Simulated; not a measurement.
# O6LaBa2H, a composed functional: a self-consistent calculation at fixed positions

Program: an electronic-structure code (development build), plane waves with its own PAW datasets. The cell is a crystal's, with a point defect. It was generated, and needn't be a real material.

## Input

Lengths are in Å, energies in eV and positions fractional. Keys for the starting density, mixing and convergence are left out.

```yaml
crystal:
  lattice:
    - [0.007525, 4.001789, 4.097151]
    - [4.207906, -0.067582, 4.172258]
    - [4.202935, 4.071925, -0.062611]
  atoms:
    - { symbol: O, position: [0.752594, 0.216885, 0.265647] }
    - { symbol: O, position: [0.262265, 0.754834, 0.280653] }
    - { symbol: O, position: [0.269649, 0.756503, 0.736457] }
    - { symbol: O, position: [0.750108, 0.231943, 0.748553] }
    - { symbol: O, position: [0.248422, 0.23761, 0.763945] }
    - { symbol: O, position: [0.805894, 0.682628, 0.278026] }
    - { symbol: La, position: [0.492157, 0.496534, 0.497533] }
    - { symbol: Ba, position: [0.190393, 0.269655, 0.259727] }
    - { symbol: Ba, position: [0.723059, 0.729987, 0.755911] }
    - { symbol: H, position: [0.045988, 0.019024, 0.974408] }
kpoints:
  mp_grid: { grid: [4, 4, 4], shift: [0.5, 0.5, 0.0] }
magnetization:
  spin_polarized: false
scf:
  occupations: { method: fermi_dirac, width: 0.1414 }
  lower_state_search: "off"
hamiltonian:
  pseudopotentials: { kind: paw }
  xc: { exchange: r2scan, correlation: pbe }
total_charge: -2
basis:
  ecutwfc: 500
```

## Result

- Free energy: -21599.4767 eV per cell, -2159.9477 eV per atom (its zero depends on the PAW datasets)
- Energy extrapolated to zero smearing: -21599.3566 eV per cell
- Valence electrons: 70
- k-points at the start of the run: 32
- Spin: not polarised

Electrons near each atom are the smooth valence density's integral over a sphere (radii in Å: O 0.95, La 1.40, Ba 1.40, H 0.66). The spheres may overlap, only waves up to 11 Å⁻¹ are summed, and the values aren't ionic charges.

| Atom | Electrons |
|---|---|
| O 1 | 5.69 |
| O 2 | 5.84 |
| O 3 | 5.72 |
| O 4 | 5.68 |
| O 5 | 5.70 |
| O 6 | 5.77 |
| La 7 | 9.67 |
| Ba 8 | 7.54 |
| Ba 9 | 7.46 |
| H 10 | 0.38 |

Long-wave Fourier components of the smooth valence density, as its integral over the cell times exp(-iG·r), in electrons:

| h k l | d, Å | Re | Im |
|---|---|---|---|
| 0 1 0 | 4.844 | -7.71 | -0.63 |
| 0 0 1 | 4.836 | -9.24 | 0.15 |
| 1 1 1 | 4.737 | -6.69 | -0.35 |
| 1 0 0 | 4.726 | -4.18 | -0.40 |
| 0 1 1 | 4.202 | 6.51 | 0.72 |
| 1 1 0 | 4.164 | 6.86 | -3.43 |
| 1 0 1 | 4.069 | 6.73 | -4.59 |
| 1 2 1 | 2.962 | 1.82 | -1.25 |
| 0 1 -1 | 2.960 | 2.86 | -3.49 |
| 1 0 -1 | 2.953 | 1.71 | 3.40 |
| 1 1 2 | 2.924 | 2.26 | 1.37 |
| 1 -1 0 | 2.922 | 0.49 | 0.31 |
| 2 1 1 | 2.863 | 1.56 | 5.69 |
| 0 2 1 | 2.534 | -2.93 | -1.29 |

This state isn't known to be the ground state.
